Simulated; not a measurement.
# Be2Te2, r2SCAN: a self-consistent calculation at fixed positions

Program: an electronic-structure code (development build), plane waves with its own PAW datasets. The cell is strained, with displaced atoms. It was generated, and needn't be a real material.

## Input

Lengths are in Å, energies in eV and positions fractional. Keys for the starting density, mixing and convergence are left out.

```yaml
crystal:
  lattice:
    - [-2.7372, 5.52111, 2.8373]
    - [2.766303, 0.061089, 2.744225]
    - [2.759521, 2.73778, 0.067871]
  atoms:
    - { symbol: Be, position: [0.013372, 0.025248, 0.082396] }
    - { symbol: Be, position: [0.5117, 0.601523, 0.942353] }
    - { symbol: Te, position: [0.125694, 0.34533, 0.213406] }
    - { symbol: Te, position: [0.616267, 0.894659, 0.256533] }
kpoints:
  mp_grid: { grid: [3, 6, 6], shift: [0.0, 0.5, 0.5] }
magnetization:
  spin_polarized: false
scf:
  occupations: { method: fermi_dirac }
  lower_state_search: "off"
hamiltonian:
  pseudopotentials: { kind: paw }
  xc: r2scan
basis:
  ecutwfc: 500
```

## Result

- Free energy: -14175.1859 eV per cell, -3543.7965 eV per atom (its zero depends on the PAW datasets)
- Energy extrapolated to zero smearing: -14175.1858 eV per cell
- Valence electrons: 36
- k-points at the start of the run: 54
- Spin: not polarised

Electrons near each atom are the smooth valence density's integral over a sphere (radii in Å: Be 1.31, Te 1.40). The spheres may overlap, only waves up to 11 Å⁻¹ are summed, and the values aren't ionic charges.

| Atom | Electrons |
|---|---|
| Be 1 | 2.62 |
| Be 2 | 2.17 |
| Te 3 | 14.54 |
| Te 4 | 14.40 |

Long-wave Fourier components of the smooth valence density, as its integral over the cell times exp(-iG·r), in electrons:

| h k l | d, Å | Re | Im |
|---|---|---|---|
| 1 0 0 | 6.395 | -0.55 | -0.62 |
| 0 1 1 | 3.341 | -3.81 | -4.97 |
| 0 1 0 | 3.266 | 2.37 | -1.90 |
| 1 0 1 | 3.260 | 1.61 | -1.90 |
| 1 1 1 | 3.220 | -1.85 | 18.5 |
| 2 0 0 | 3.198 | 2.31 | -20.1 |
| 1 -1 0 | 3.125 | 1.28 | 19.6 |
| 0 0 1 | 3.115 | 2.93 | -19.3 |
| 1 -1 -1 | 2.756 | -15.7 | 2.00 |
| 2 0 1 | 2.732 | -16.4 | -2.68 |
| 1 1 0 | 2.732 | -16.4 | -1.40 |
| 2 1 1 | 2.564 | -3.27 | 1.98 |
| 2 -1 0 | 2.501 | 2.45 | -2.47 |
| 1 0 -1 | 2.493 | 1.74 | -1.63 |

This state isn't known to be the ground state.
